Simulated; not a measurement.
# LaBiMgPbLi2, PBE: a self-consistent calculation at fixed positions

Program: an electronic-structure code (development build), plane waves with its own PAW datasets. The cell is a stack of two films. It was generated, and needn't be a real material.

## Input

Lengths are in Å, energies in eV and positions fractional. Keys for the starting density, mixing and convergence are left out.

```yaml
crystal:
  lattice:
    - [4.869825, 0.012925, 0.013492]
    - [2.446106, 4.176143, -0.03292]
    - [0.02441, -0.082866, 8.659495]
  atoms:
    - { symbol: La, position: [0.331018, 0.634677, 0.089721] }
    - { symbol: Bi, position: [0.939492, 0.385333, 0.319587] }
    - { symbol: Mg, position: [0.048923, 0.395664, 0.685279] }
    - { symbol: Pb, position: [0.754265, 0.989625, 0.874876] }
    - { symbol: Li, position: [0.392113, 0.682068, 0.771628] }
    - { symbol: Li, position: [0.701355, 0.057604, 0.554501] }
kpoints:
  mp_grid: { grid: [4, 4, 2], shift: [0.0, 0.0, 0.0] }
magnetization:
  spin_polarized: false
scf:
  occupations: { method: fermi_dirac }
  lower_state_search: "off"
hamiltonian:
  pseudopotentials: { kind: paw }
  xc: pbe
basis:
  ecutwfc: 420
```

## Result

- Free energy: -32887.5772 eV per cell, -5481.2629 eV per atom (its zero depends on the PAW datasets)
- Energy extrapolated to zero smearing: -32887.5493 eV per cell
- Valence electrons: 56
- k-points at the start of the run: 20
- Spin: not polarised

Electrons near each atom are the smooth valence density's integral over a sphere (radii in Å: La 1.40, Bi 1.40, Mg 1.40, Pb 1.40, Li 1.40). The spheres may overlap, only waves up to 11 Å⁻¹ are summed, and the values aren't ionic charges.

| Atom | Electrons |
|---|---|
| La 1 | 8.19 |
| Bi 2 | 12.88 |
| Mg 3 | 8.82 |
| Pb 4 | 12.21 |
| Li 5 | 2.76 |
| Li 6 | 2.51 |

Long-wave Fourier components of the smooth valence density, as its integral over the cell times exp(-iG·r), in electrons:

| h k l | d, Å | Re | Im |
|---|---|---|---|
| 0 0 1 | 8.658 | 5.33 | 3.78 |
| 0 0 2 | 4.329 | -10.3 | 6.14 |
| 1 1 0 | 4.215 | -4.61 | 0.34 |
| 1 0 0 | 4.195 | 12.4 | 6.79 |
| 0 1 0 | 4.169 | -7.32 | -5.38 |
| 1 0 1 | 3.797 | -11.6 | -1.83 |
| 1 1 -1 | 3.797 | 20.5 | 14.2 |
| 0 1 -1 | 3.785 | 8.46 | 0.12 |
| 1 1 1 | 3.783 | -1.99 | 6.37 |
| 1 0 -1 | 3.754 | -5.43 | 1.50 |
| 0 1 1 | 3.728 | 5.66 | 18.5 |
| 1 0 2 | 3.035 | -22.3 | 3.14 |
| 0 1 -2 | 3.032 | 6.37 | -2.62 |
| 1 1 -2 | 3.027 | 8.89 | 10.0 |

This state isn't known to be the ground state.
